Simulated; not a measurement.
# Ge2Au2Dy2, PBE: a self-consistent calculation at fixed positions

Program: an electronic-structure code (development build), plane waves with its own PAW datasets. The cell matches entry 1510120 of the Crystallography Open Database, at 1.011 times its volume per atom.

## Input

Lengths are in Å, energies in eV and positions fractional. Keys for the starting density, mixing and convergence are left out.

```yaml
crystal:
  lattice:
    - [4.42704184, 0.0, 0.0]
    - [-2.21352092, 3.83393265, 0.0]
    - [0.0, 0.0, 7.31350122]
  atoms:
    - { symbol: Ge, position: [0.3333, 0.6667, 0.48] }
    - { symbol: Ge, position: [0.6666, 0.3333, 0.98] }
    - { symbol: Au, position: [0.3333, 0.6667, 0.046] }
    - { symbol: Au, position: [0.6666, 0.3333, 0.546] }
    - { symbol: Dy, position: [0.0, 0.0, 0.0] }
    - { symbol: Dy, position: [0.0, 0.0, 0.5] }
kpoints:
  mp_grid: { grid: [5, 5, 3], shift: [0.0, 0.0, 0.0] }
magnetization:
  spin_polarized: true
scf:
  occupations: { method: methfessel_paxton, width: 0.0417 }
hamiltonian:
  pseudopotentials: { kind: paw }
  xc: pbe
basis:
  ecutwfc: 420
```

## Result

- Free energy: -56095.3703 eV per cell, -9349.2284 eV per atom (its zero depends on the PAW datasets)
- Energy extrapolated to zero smearing: -56095.3700 eV per cell
- Valence electrons: 106
- k-points at the start of the run: 24
- Spin: collinear
- Total spin moment of the cell: about 9.5 μB

Electrons near each atom are the smooth valence density's integral over a sphere (radii in Å: Ge 1.40, Au 1.40, Dy 1.40). The spheres may overlap, only waves up to 11 Å⁻¹ are summed, and the values aren't ionic charges. The spin moments are the program's own, from other spheres that don't overlap.

| Atom | Electrons | Spin moment, μB |
|---|---|---|
| Ge 1 | 13.38 | -0.04 |
| Ge 2 | 13.38 | -0.04 |
| Au 3 | 18.31 | 0.00 |
| Au 4 | 18.31 | 0.00 |
| Dy 5 | 18.48 | 4.62 |
| Dy 6 | 18.48 | 4.62 |

Long-wave Fourier components of the smooth valence density, as its integral over the cell times exp(-iG·r), in electrons:

| h k l | d, Å | Re | Im |
|---|---|---|---|
| 0 1 0 | 3.834 | 4.25 | 0.00 |
| 1 0 0 | 3.834 | 4.24 | -0.01 |
| 1 -1 0 | 3.834 | 4.24 | -0.01 |
| 0 0 2 | 3.657 | 72.4 | -9.49 |
| 0 1 1 | 3.396 | 8.58 | 3.67 |
| 0 1 -1 | 3.396 | -8.58 | 3.67 |
| 1 0 1 | 3.396 | -8.58 | -3.68 |
| 1 0 -1 | 3.396 | 8.58 | -3.67 |
| 1 -1 1 | 3.396 | 8.58 | 3.68 |
| 1 -1 -1 | 3.396 | -8.58 | 3.67 |
| 0 1 2 | 2.646 | 5.79 | 3.36 |
| 0 1 -2 | 2.646 | 5.79 | -3.36 |
| 1 0 2 | 2.646 | 5.78 | 3.36 |
| 1 0 -2 | 2.646 | 5.78 | -3.37 |

This state isn't known to be the ground state. An open f shell has many self-consistent states, and a run often ends in a higher one.
